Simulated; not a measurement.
# Ge2Zn2P4, LDA: a self-consistent calculation at fixed positions

Program: an electronic-structure code (development build), plane waves with its own PAW datasets. The cell is disordered. It was generated, and needn't be a real material.

## Input

Lengths are in Å, energies in eV and positions fractional. Keys for the starting density, mixing and convergence are left out.

```yaml
crystal:
  lattice:
    - [5.158973, -0.001565, 0.623395]
    - [0.260478, 5.019649, 0.172448]
    - [0.93141, 0.70619, 6.329126]
  atoms:
    - { symbol: Ge, position: [0.694678, 0.687584, 0.600094] }
    - { symbol: Ge, position: [0.029439, 0.690849, 0.177672] }
    - { symbol: Zn, position: [0.917276, 0.160348, 0.666107] }
    - { symbol: Zn, position: [0.474548, 0.249083, 0.473813] }
    - { symbol: P, position: [0.573454, 0.653659, 0.044036] }
    - { symbol: P, position: [0.869075, 0.214987, 0.095418] }
    - { symbol: P, position: [0.164675, 0.579328, 0.759557] }
    - { symbol: P, position: [0.404464, 0.149809, 0.932928] }
kpoints:
  mp_grid: { grid: [4, 4, 3], shift: [0.5, 0.0, 0.0] }
magnetization:
  spin_polarized: false
scf:
  occupations: { method: methfessel_paxton, width: 0.0186 }
  lower_state_search: "off"
hamiltonian:
  pseudopotentials: { kind: paw }
  xc: lda
basis:
  ecutwfc: 420
```

## Result

- Free energy: -17823.2042 eV per cell, -2227.9005 eV per atom (its zero depends on the PAW datasets)
- Energy extrapolated to zero smearing: -17823.2042 eV per cell
- Valence electrons: 72
- k-points at the start of the run: 24
- Spin: not polarised

Electrons near each atom are the smooth valence density's integral over a sphere (radii in Å: Ge 1.40, Zn 1.40, P 1.39). The spheres may overlap, only waves up to 11 Å⁻¹ are summed, and the values aren't ionic charges.

| Atom | Electrons |
|---|---|
| Ge 1 | 12.67 |
| Ge 2 | 12.67 |
| Zn 3 | 11.04 |
| Zn 4 | 11.01 |
| P 5 | 4.18 |
| P 6 | 4.20 |
| P 7 | 4.17 |
| P 8 | 4.10 |

Long-wave Fourier components of the smooth valence density, as its integral over the cell times exp(-iG·r), in electrons:

| h k l | d, Å | Re | Im |
|---|---|---|---|
| 0 0 1 | 6.150 | -10.0 | 5.90 |
| 1 0 0 | 5.015 | 4.60 | 11.7 |
| 0 1 0 | 4.971 | -5.47 | 1.43 |
| 1 0 1 | 4.492 | 2.55 | -12.4 |
| 0 1 1 | 4.165 | 6.78 | 11.8 |
| 0 1 -1 | 3.624 | -7.85 | 3.84 |
| 1 1 0 | 3.560 | -3.07 | 7.60 |
| 1 1 1 | 3.548 | 17.5 | 3.36 |
| 1 -1 0 | 3.502 | 5.38 | -7.30 |
| 1 0 -1 | 3.474 | 17.8 | -5.58 |
| 1 -1 1 | 3.153 | -26.4 | 10.4 |
| 0 0 2 | 3.075 | 2.44 | -22.6 |
| 1 0 2 | 2.985 | -7.18 | -12.1 |
| 1 -1 -1 | 2.944 | 3.88 | -7.74 |

This state isn't known to be the ground state.
